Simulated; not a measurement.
# FY, HSE06: a self-consistent calculation at fixed positions

Program: an electronic-structure code (development build), plane waves with its own PAW datasets. The cell is a crystal's, with a point defect. It was generated, and needn't be a real material.

## Input

Lengths are in Å, energies in eV and positions fractional. Keys for the starting density, mixing and convergence are left out.

```yaml
crystal:
  lattice:
    - [3.362809, 0.048875, -0.00275]
    - [0.048875, 3.481328, -0.042064]
    - [-0.00275, -0.042064, 3.456615]
  atoms:
    - { symbol: F, position: [0.997009, 0.951681, 0.999564] }
    - { symbol: "Y", position: [0.469614, 0.544267, 0.530487] }
kpoints:
  mp_grid: { grid: [3, 3, 3], shift: [0, 0, 0] }
magnetization:
  spin_polarized: false
scf:
  occupations: { method: fermi_dirac }
hamiltonian:
  pseudopotentials: { kind: paw }
  xc: hse06
basis:
  ecutwfc: 420
```

## Result

The hybrid ran on the mesh above. Its free energy and density were then corrected to a 5×5×5 mesh, by adding the change that a PBE run showed between the two meshes.

- Free energy: -4659.1562 eV per cell, -2329.5781 eV per atom (its zero depends on the PAW datasets)
- Valence electrons: 18
- k-points at the start of the run: 14
- Spin: not polarised

Electrons near each atom are the smooth valence density's integral over a sphere (radii in Å: F 0.96, Y 1.40). The spheres may overlap, only waves up to 11 Å⁻¹ are summed, and the values aren't ionic charges.

| Atom | Electrons |
|---|---|
| F 1 | 6.67 |
| Y 2 | 8.86 |

Long-wave Fourier components of the smooth valence density, as its integral over the cell times exp(-iG·r), in electrons:

| h k l | d, Å | Re | Im |
|---|---|---|---|
| 0 1 0 | 3.479 | -0.30 | 3.44 |
| 0 0 1 | 3.456 | -0.14 | 1.18 |
| 1 0 0 | 3.362 | 0.03 | -1.01 |
| 0 1 -1 | 2.482 | 8.81 | 1.09 |
| 1 1 0 | 2.453 | 8.57 | 1.17 |
| 0 1 1 | 2.423 | 8.14 | -0.36 |
| 1 0 -1 | 2.411 | 8.37 | 1.53 |
| 1 0 1 | 2.408 | 8.65 | 0.10 |
| 1 -1 0 | 2.384 | 7.96 | 0.41 |
| 1 1 -1 | 2.017 | 1.03 | 0.97 |
| 1 1 1 | 1.984 | 1.13 | 2.00 |
| 1 -1 1 | 1.977 | 1.18 | -1.83 |
| 1 -1 -1 | 1.948 | 1.63 | -2.68 |
| 0 2 0 | 1.740 | 4.60 | 0.74 |

This state isn't known to be the ground state.
